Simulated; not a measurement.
# Cu2Ce2Sn2, PBE: a self-consistent calculation at fixed positions

Program: an electronic-structure code (development build), plane waves with its own PAW datasets. The cell matches entry 1528232 of the Crystallography Open Database, at 1.006 times its volume per atom.

## Input

Lengths are in Å, energies in eV and positions fractional. Keys for the starting density, mixing and convergence are left out.

```yaml
crystal:
  lattice:
    - [2.296169, 3.977077, 0.0]
    - [-2.296169, 3.977077, 0.0]
    - [0.0, 0.0, 7.881025]
  atoms:
    - { symbol: Cu, position: [0.3333, 0.3334, 0.25] }
    - { symbol: Cu, position: [0.6666, 0.6667, 0.75] }
    - { symbol: Ce, position: [0.0, 0.0, 0.0] }
    - { symbol: Ce, position: [0.0, 0.0, 0.5] }
    - { symbol: Sn, position: [0.3333, 0.3334, 0.75] }
    - { symbol: Sn, position: [0.6666, 0.6667, 0.25] }
kpoints:
  mp_grid: { grid: [5, 5, 3], shift: [0.0, 0.0, 0.0] }
magnetization:
  spin_polarized: false
scf:
  occupations: { method: fermi_dirac }
  lower_state_search: "off"
hamiltonian:
  pseudopotentials: { kind: paw }
  xc: pbe
basis:
  ecutwfc: 420
```

## Result

- Free energy: -38452.9045 eV per cell, -6408.8174 eV per atom (its zero depends on the PAW datasets)
- Energy extrapolated to zero smearing: -38452.6370 eV per cell
- Valence electrons: 90
- k-points at the start of the run: 18
- Spin: not polarised

Electrons near each atom are the smooth valence density's integral over a sphere (radii in Å: Cu 1.40, Ce 1.40, Sn 1.40). The spheres may overlap, only waves up to 11 Å⁻¹ are summed, and the values aren't ionic charges.

| Atom | Electrons |
|---|---|
| Cu 1 | 18.45 |
| Cu 2 | 18.45 |
| Ce 3 | 9.25 |
| Ce 4 | 9.25 |
| Sn 5 | 12.50 |
| Sn 6 | 12.50 |

Long-wave Fourier components of the smooth valence density, as its integral over the cell times exp(-iG·r), in electrons:

| h k l | d, Å | Re | Im |
|---|---|---|---|
| 0 1 0 | 3.977 | -12.9 | 0.01 |
| 1 0 0 | 3.977 | -12.9 | -0.01 |
| 1 1 0 | 3.977 | -12.9 | 0.00 |
| 0 0 2 | 3.941 | -39.0 | 0.00 |
| 0 1 1 | 3.551 | -10.8 | 0.00 |
| 0 1 -1 | 3.551 | 10.8 | 0.00 |
| 1 0 1 | 3.551 | -10.8 | 0.00 |
| 1 0 -1 | 3.551 | 10.8 | 0.00 |
| 1 1 1 | 3.551 | 10.8 | 0.00 |
| 1 1 -1 | 3.551 | -10.8 | 0.00 |
| 0 1 2 | 2.799 | 29.7 | -0.01 |
| 0 1 -2 | 2.799 | 29.7 | -0.01 |
| 1 0 2 | 2.799 | 29.7 | 0.01 |
| 1 0 -2 | 2.799 | 29.7 | 0.01 |

This state isn't known to be the ground state.
